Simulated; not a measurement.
# Pb4Te4Ru5Ir, r2SCAN: a self-consistent calculation at fixed positions

Program: an electronic-structure code (development build), plane waves with its own PAW datasets. The cell is a crystal's, with a point defect. It was generated, and needn't be a real material.

## Input

Lengths are in Å, energies in eV and positions fractional. Keys for the starting density, mixing and convergence are left out.

```yaml
crystal:
  lattice:
    - [8.83807, -0.102027, 0.084018]
    - [-0.070455, 5.98699, 0.027965]
    - [0.061724, 0.029751, 6.332377]
  atoms:
    - { symbol: Pb, position: [0.241467, 0.748868, 0.825082] }
    - { symbol: Pb, position: [0.757225, 0.258353, 0.188824] }
    - { symbol: Pb, position: [0.254034, 0.255091, 0.256432] }
    - { symbol: Pb, position: [0.753095, 0.752437, 0.754028] }
    - { symbol: Te, position: [0.96258, 0.249654, 0.667716] }
    - { symbol: Te, position: [0.546101, 0.260371, 0.673035] }
    - { symbol: Te, position: [0.453392, 0.746815, 0.346052] }
    - { symbol: Te, position: [0.041439, 0.74321, 0.324558] }
    - { symbol: Ru, position: [0.252686, 0.258632, 0.771148] }
    - { symbol: Ru, position: [0.748586, 0.754905, 0.200457] }
    - { symbol: Ru, position: [0.003758, 0.003854, 0.001507] }
    - { symbol: Ru, position: [0.509958, 0.499773, 0.983385] }
    - { symbol: Ir, position: [0.497638, 0.995431, 0.009415] }
    - { symbol: Ru, position: [0.006798, 0.503099, 0.009911] }
kpoints:
  mp_grid: { grid: [2, 3, 3], shift: [0.5, 0.5, 0.5] }
magnetization:
  spin_polarized: false
scf:
  occupations: { method: fermi_dirac }
  lower_state_search: "off"
hamiltonian:
  pseudopotentials: { kind: paw }
  xc: r2scan
basis:
  ecutwfc: 500
```

## Result

- Free energy: -117062.4075 eV per cell, -8361.6005 eV per atom (its zero depends on the PAW datasets)
- Energy extrapolated to zero smearing: -117062.1729 eV per cell
- Valence electrons: 217
- k-points at the start of the run: 9
- Spin: not polarised

Electrons near each atom are the smooth valence density's integral over a sphere (radii in Å: Pb 1.40, Te 1.40, Ru 1.40, Ir 1.40). The spheres may overlap, only waves up to 11 Å⁻¹ are summed, and the values aren't ionic charges.

| Atom | Electrons |
|---|---|
| Pb 1 | 12.03 |
| Pb 2 | 12.01 |
| Pb 3 | 11.91 |
| Pb 4 | 11.95 |
| Te 5 | 14.19 |
| Te 6 | 14.25 |
| Te 7 | 14.15 |
| Te 8 | 14.25 |
| Ru 9 | 14.95 |
| Ru 10 | 14.96 |
| Ru 11 | 15.10 |
| Ru 12 | 15.09 |
| Ir 13 | 15.89 |
| Ru 14 | 15.17 |

Long-wave Fourier components of the smooth valence density, as its integral over the cell times exp(-iG·r), in electrons:

| h k l | d, Å | Re | Im |
|---|---|---|---|
| 1 0 0 | 8.835 | 0.28 | -0.69 |
| 0 0 1 | 6.331 | 45.8 | 0.25 |
| 0 1 0 | 5.986 | -2.15 | 0.40 |
| 1 0 1 | 5.194 | 12.5 | 0.26 |
| 1 0 -1 | 5.100 | -11.1 | 4.38 |
| 1 -1 0 | 5.010 | 12.6 | 0.22 |
| 1 1 0 | 4.902 | -12.9 | 0.46 |
| 2 0 0 | 4.418 | 26.9 | -2.37 |
| 0 1 1 | 4.371 | 28.8 | 1.63 |
| 0 1 -1 | 4.329 | -26.3 | 4.76 |
| 1 -1 1 | 3.934 | 2.43 | 2.48 |
| 1 -1 -1 | 3.923 | 2.33 | -6.45 |
| 1 1 1 | 3.912 | -4.52 | 3.22 |
| 1 1 -1 | 3.841 | -3.58 | -1.88 |

This state isn't known to be the ground state.
